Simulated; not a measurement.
# La2Bi4O8I2, LDA: a self-consistent calculation at fixed positions

Program: an electronic-structure code (development build), plane waves with its own PAW datasets. The cell is a slab in vacuum. It was generated, and needn't be a real material.

## Input

Lengths are in Å, energies in eV and positions fractional. Keys for the starting density, mixing and convergence are left out.

```yaml
crystal:
  lattice:
    - [3.890354, 0.0, 0.0]
    - [-0.015389, -3.884009, 0.0]
    - [0.0, 0.0, 33.13927421]
  atoms:
    - { symbol: La, position: [0.009344, 0.99091, 0.3232308] }
    - { symbol: La, position: [0.025681, 0.984354, 0.60970522] }
    - { symbol: Bi, position: [0.500833, 0.489788, 0.24855017] }
    - { symbol: Bi, position: [0.528557, 0.474768, 0.53448258] }
    - { symbol: Bi, position: [0.515818, 0.49443, 0.40126347] }
    - { symbol: Bi, position: [0.524436, 0.465313, 0.68387134] }
    - { symbol: O, position: [0.996655, 0.501116, 0.27998794] }
    - { symbol: O, position: [0.026933, 0.487987, 0.56579562] }
    - { symbol: O, position: [0.506621, 0.008393, 0.28179924] }
    - { symbol: O, position: [0.52045, 0.982263, 0.56448048] }
    - { symbol: O, position: [0.009653, 0.487191, 0.36838951] }
    - { symbol: O, position: [0.036091, 0.470001, 0.65305171] }
    - { symbol: O, position: [0.507459, 0.004024, 0.36870683] }
    - { symbol: O, position: [0.528996, 0.981833, 0.65257298] }
    - { symbol: I, position: [0.023039, 0.989628, 0.46643178] }
    - { symbol: I, position: [0.044121, 0.972434, 0.75144983] }
kpoints:
  mp_grid: { grid: [5, 5, 1], shift: [0.5, 0.5, 0.0] }
magnetization:
  spin_polarized: false
scf:
  occupations: { method: fermi_dirac }
hamiltonian:
  pseudopotentials: { kind: paw }
  xc: lda
basis:
  ecutwfc: 420
efield:
  axis: 3
  dipole_correction: true
```

## Result

- Free energy: -79658.5287 eV per cell, -4978.6580 eV per atom (its zero depends on the PAW datasets)
- Energy extrapolated to zero smearing: -79658.4806 eV per cell
- Valence electrons: 164
- k-points at the start of the run: 13
- Spin: not polarised

Electrons near each atom are the smooth valence density's integral over a sphere (radii in Å: La 1.40, Bi 1.40, O 0.95, I 1.40). The spheres may overlap, only waves up to 11 Å⁻¹ are summed, and the values aren't ionic charges.

| Atom | Electrons |
|---|---|
| La 1 | 8.39 |
| La 2 | 8.40 |
| Bi 3 | 12.85 |
| Bi 4 | 12.85 |
| Bi 5 | 12.79 |
| Bi 6 | 12.84 |
| O 7 | 5.69 |
| O 8 | 5.70 |
| O 9 | 5.69 |
| O 10 | 5.70 |
| O 11 | 5.68 |
| O 12 | 5.71 |
| O 13 | 5.68 |
| O 14 | 5.71 |
| I 15 | 15.13 |
| I 16 | 15.00 |

Long-wave Fourier components of the smooth valence density, as the integral over the cell of the density times exp(-iG·r), in electrons:

| h k l | d, Å | Re | Im |
|---|---|---|---|
| 0 0 1 | 33.139 | -90.4 | -2.14 |
| 0 0 2 | 16.570 | -20.2 | -1.65 |
| 0 0 3 | 11.046 | 30.1 | 6.20 |
| 0 0 4 | 8.285 | 12.3 | -3.71 |
| 0 0 5 | 6.628 | -7.68 | -1.18 |
| 0 0 6 | 5.523 | -16.8 | -4.05 |
| 0 0 7 | 4.734 | 3.48 | 17.4 |
| 0 0 8 | 4.142 | 12.9 | -17.9 |
| 1 0 0 | 3.890 | -3.34 | -2.33 |
| 0 1 0 | 3.884 | -2.70 | -1.76 |
| 1 0 1 | 3.864 | 5.04 | 11.9 |
| 1 0 -1 | 3.864 | -0.28 | -12.4 |
| 0 1 1 | 3.858 | 1.04 | 14.3 |
| 0 1 -1 | 3.858 | 2.95 | -10.8 |

This state isn't known to be the ground state.
